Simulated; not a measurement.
# Ba4Tl2P4, r2SCAN: a self-consistent calculation at fixed positions

Program: an electronic-structure code (development build), plane waves with its own PAW datasets. The cell is a known structure type with other elements put in, then strained and with its atoms displaced. It was generated, and needn't be a real material.

## Input

Lengths are in Å, energies in eV and positions fractional. Keys for the starting density, mixing and convergence are left out.

```yaml
crystal:
  lattice:
    - [-0.064806, 0.079775, 6.605033]
    - [7.222244, -0.029749, -0.068571]
    - [3.614665, 6.955862, -3.254915]
  atoms:
    - { symbol: Ba, position: [0.383635, 0.823404, 0.745] }
    - { symbol: Ba, position: [0.637984, 0.166348, 0.301376] }
    - { symbol: Ba, position: [0.132617, 0.567544, 0.274016] }
    - { symbol: Ba, position: [0.867677, 0.437447, 0.722477] }
    - { symbol: Tl, position: [0.272281, 0.969612, 0.019194] }
    - { symbol: Tl, position: [0.725078, 0.007748, 0.989949] }
    - { symbol: P, position: [0.091733, 0.121009, 0.181386] }
    - { symbol: P, position: [0.874645, 0.902509, 0.783178] }
    - { symbol: P, position: [0.378581, 0.321565, 0.772198] }
    - { symbol: P, position: [0.621329, 0.692781, 0.225255] }
kpoints:
  mp_grid: { grid: [3, 3, 3], shift: [0.0, 0.5, 0.5] }
magnetization:
  spin_polarized: false
scf:
  occupations: { method: gaussian, width: 0.1878 }
  lower_state_search: "off"
hamiltonian:
  pseudopotentials: { kind: paw }
  xc: r2scan
total_charge: -1
basis:
  ecutwfc: 500
```

## Result

- Free energy: -49810.2558 eV per cell, -4981.0256 eV per atom (its zero depends on the PAW datasets)
- Energy extrapolated to zero smearing: -49810.2275 eV per cell
- Valence electrons: 87
- k-points at the start of the run: 14
- Spin: not polarised

Electrons near each atom are the smooth valence density's integral over a sphere (radii in Å: Ba 1.40, Tl 1.40, P 1.39). The spheres may overlap, only waves up to 11 Å⁻¹ are summed, and the values aren't ionic charges.

| Atom | Electrons |
|---|---|
| Ba 1 | 7.40 |
| Ba 2 | 7.36 |
| Ba 3 | 7.38 |
| Ba 4 | 7.37 |
| Tl 5 | 11.56 |
| Tl 6 | 11.57 |
| P 7 | 4.42 |
| P 8 | 4.42 |
| P 9 | 4.38 |
| P 10 | 4.51 |

Long-wave Fourier components of the smooth valence density, as its integral over the cell times exp(-iG·r), in electrons:

| h k l | d, Å | Re | Im |
|---|---|---|---|
| 0 0 1 | 7.009 | 21.3 | 0.12 |
| 0 1 0 | 6.440 | 18.5 | 1.70 |
| 0 1 1 | 6.399 | 20.2 | 2.15 |
| 1 0 0 | 6.029 | -3.10 | 1.32 |
| 1 0 -1 | 5.920 | -0.19 | -0.79 |
| 1 -1 -1 | 4.920 | -0.83 | 0.43 |
| 1 1 0 | 4.827 | -1.93 | 0.01 |
| 1 -1 0 | 4.071 | -12.7 | 2.50 |
| 1 1 1 | 3.998 | 6.02 | -2.40 |
| 1 -1 -2 | 3.984 | 6.09 | 1.54 |
| 1 1 -1 | 3.953 | -6.88 | -1.48 |
| 0 1 -1 | 3.937 | 21.4 | 2.52 |
| 0 1 2 | 3.909 | 21.4 | -0.32 |
| 1 0 1 | 3.857 | -3.14 | -2.21 |

This state isn't known to be the ground state.
